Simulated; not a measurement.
# S4O8, PBE: a self-consistent calculation at fixed positions

Program: an electronic-structure code (development build), plane waves with its own PAW datasets. The cell is a slab in vacuum. It was generated, and needn't be a real material.

## Input

Lengths are in Å, energies in eV and positions fractional. Keys for the starting density, mixing and convergence are left out.

```yaml
crystal:
  lattice:
    - [4.185842, 0.0, 0.0]
    - [0.156357, -5.937109, 0.0]
    - [0.0, 0.0, 16.532481]
  atoms:
    - { symbol: S, position: [0.99923, 0.989953, 0.095895] }
    - { symbol: S, position: [0.994268, 0.966348, 0.339398] }
    - { symbol: S, position: [0.491204, 0.4855, 0.215112] }
    - { symbol: S, position: [0.506618, 0.470662, 0.467823] }
    - { symbol: O, position: [0.265574, 0.137047, 0.0855] }
    - { symbol: O, position: [0.260452, 0.118936, 0.331566] }
    - { symbol: O, position: [0.964226, 0.846519, 0.158557] }
    - { symbol: O, position: [0.962518, 0.83202, 0.405785] }
    - { symbol: O, position: [0.769004, 0.34329, 0.206832] }
    - { symbol: O, position: [0.753128, 0.330209, 0.45476] }
    - { symbol: O, position: [0.464246, 0.640617, 0.038553] }
    - { symbol: O, position: [0.481325, 0.606083, 0.280438] }
kpoints:
  mp_grid: { grid: [4, 3, 1], shift: [0.5, 0.0, 0.0] }
magnetization:
  spin_polarized: false
scf:
  occupations: { method: fermi_dirac }
  lower_state_search: "off"
hamiltonian:
  pseudopotentials: { kind: paw }
  xc: pbe
basis:
  ecutwfc: 420
```

## Result

- Free energy: -8129.8311 eV per cell, -677.4859 eV per atom (its zero depends on the PAW datasets)
- Energy extrapolated to zero smearing: -8129.5602 eV per cell
- Valence electrons: 72
- k-points at the start of the run: 6
- Spin: not polarised

Electrons near each atom are the smooth valence density's integral over a sphere (radii in Å: S 1.32, O 0.95). The spheres may overlap, only waves up to 11 Å⁻¹ are summed, and the values aren't ionic charges.

| Atom | Electrons |
|---|---|
| S 1 | 8.25 |
| S 2 | 8.10 |
| S 3 | 8.70 |
| S 4 | 6.84 |
| O 5 | 5.84 |
| O 6 | 5.84 |
| O 7 | 6.02 |
| O 8 | 5.99 |
| O 9 | 5.91 |
| O 10 | 6.01 |
| O 11 | 5.13 |
| O 12 | 6.14 |

Long-wave Fourier components of the smooth valence density, as its integral over the cell times exp(-iG·r), in electrons:

| h k l | d, Å | Re | Im |
|---|---|---|---|
| 0 0 1 | 16.532 | -1.54 | -46.2 |
| 0 0 2 | 8.266 | -1.03 | -0.74 |
| 0 1 0 | 5.937 | -0.11 | -0.39 |
| 0 1 1 | 5.588 | 4.31 | 2.26 |
| 0 1 -1 | 5.588 | 4.31 | 5.69 |
| 0 0 3 | 5.511 | -2.50 | -14.7 |
| 0 1 2 | 4.822 | 0.00 | -0.18 |
| 0 1 -2 | 4.822 | 0.64 | -0.27 |
| 1 0 0 | 4.184 | -0.25 | 0.69 |
| 0 0 4 | 4.133 | -1.13 | 0.21 |
| 1 0 1 | 4.056 | -1.69 | -8.55 |
| 1 0 -1 | 4.056 | -1.72 | -5.21 |
| 0 1 3 | 4.039 | 8.83 | -6.41 |
| 0 1 -3 | 4.039 | 7.00 | 17.3 |

This state isn't known to be the ground state.
